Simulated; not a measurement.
# Ca4H4Br4, a composed functional: a self-consistent calculation at fixed positions

Program: an electronic-structure code (development build), plane waves with its own PAW datasets. The cell is strained, with displaced atoms. It was generated, and needn't be a real material.

## Input

Lengths are in Å, energies in eV and positions fractional. Keys for the starting density, mixing and convergence are left out.

```yaml
crystal:
  lattice:
    - [7.578382, -0.017578, 0.003223]
    - [-0.008789, 3.777752, -0.002269]
    - [0.003304, -0.004654, 7.745609]
  atoms:
    - { symbol: Ca, position: [0.998614, 0.454641, 0.118857] }
    - { symbol: Ca, position: [0.51583, 0.480545, 0.151019] }
    - { symbol: Ca, position: [0.239667, 0.96285, 0.849767] }
    - { symbol: Ca, position: [0.759985, 0.023478, 0.849207] }
    - { symbol: H, position: [0.00481, 0.006963, 0.004994] }
    - { symbol: H, position: [0.494096, 0.94087, 0.000998] }
    - { symbol: H, position: [0.23823, 0.49456, 0.984183] }
    - { symbol: H, position: [0.721495, 0.533602, 0.009328] }
    - { symbol: Br, position: [0.014336, 0.534433, 0.668145] }
    - { symbol: Br, position: [0.483912, 0.463455, 0.648592] }
    - { symbol: Br, position: [0.266212, 0.008717, 0.361184] }
    - { symbol: Br, position: [0.778787, 0.094019, 0.321429] }
kpoints:
  mp_grid: { grid: [3, 5, 3], shift: [0.0, 0.5, 0.0] }
magnetization:
  spin_polarized: false
scf:
  occupations: { method: fermi_dirac }
  lower_state_search: "off"
hamiltonian:
  pseudopotentials: { kind: paw }
  xc:
    exchange: { pbe: { weight: 1.0, kappa: 0.712, mu: 0.1616 } }
    correlation: { pbe: { weight: 1.0, beta: 0.0826 } }
basis:
  ecutwfc: 420
```

## Result

- Free energy: -18257.5482 eV per cell, -1521.4623 eV per atom (its zero depends on the PAW datasets)
- Energy extrapolated to zero smearing: -18257.5482 eV per cell
- Valence electrons: 72
- k-points at the start of the run: 23
- Spin: not polarised

Electrons near each atom are the smooth valence density's integral over a sphere (radii in Å: Ca 1.40, H 0.66, Br 1.40). The spheres may overlap, only waves up to 11 Å⁻¹ are summed, and the values aren't ionic charges.

| Atom | Electrons |
|---|---|
| Ca 1 | 8.63 |
| Ca 2 | 8.54 |
| Ca 3 | 8.57 |
| Ca 4 | 8.45 |
| H 5 | 0.72 |
| H 6 | 0.67 |
| H 7 | 0.69 |
| H 8 | 0.70 |
| Br 9 | 6.12 |
| Br 10 | 6.08 |
| Br 11 | 6.06 |
| Br 12 | 6.14 |

Long-wave Fourier components of the smooth valence density, as its integral over the cell times exp(-iG·r), in electrons:

| h k l | d, Å | Re | Im |
|---|---|---|---|
| 0 0 1 | 7.746 | 12.6 | 1.16 |
| 1 0 0 | 7.578 | 1.50 | -0.45 |
| 1 0 1 | 5.419 | 4.59 | 3.83 |
| 1 0 -1 | 5.415 | -0.13 | 0.42 |
| 0 0 2 | 3.873 | -8.97 | -0.44 |
| 2 0 0 | 3.789 | 0.25 | 0.69 |
| 0 1 0 | 3.778 | -0.49 | -4.23 |
| 1 0 2 | 3.450 | 2.16 | -0.62 |
| 1 0 -2 | 3.447 | -0.14 | -2.51 |
| 2 0 1 | 3.405 | 1.67 | -9.71 |
| 2 0 -1 | 3.403 | 0.05 | 5.34 |
| 0 1 -1 | 3.397 | 3.53 | -7.43 |
| 0 1 1 | 3.394 | -4.89 | 7.62 |
| 1 -1 0 | 3.387 | -2.73 | -0.50 |

This state isn't known to be the ground state.
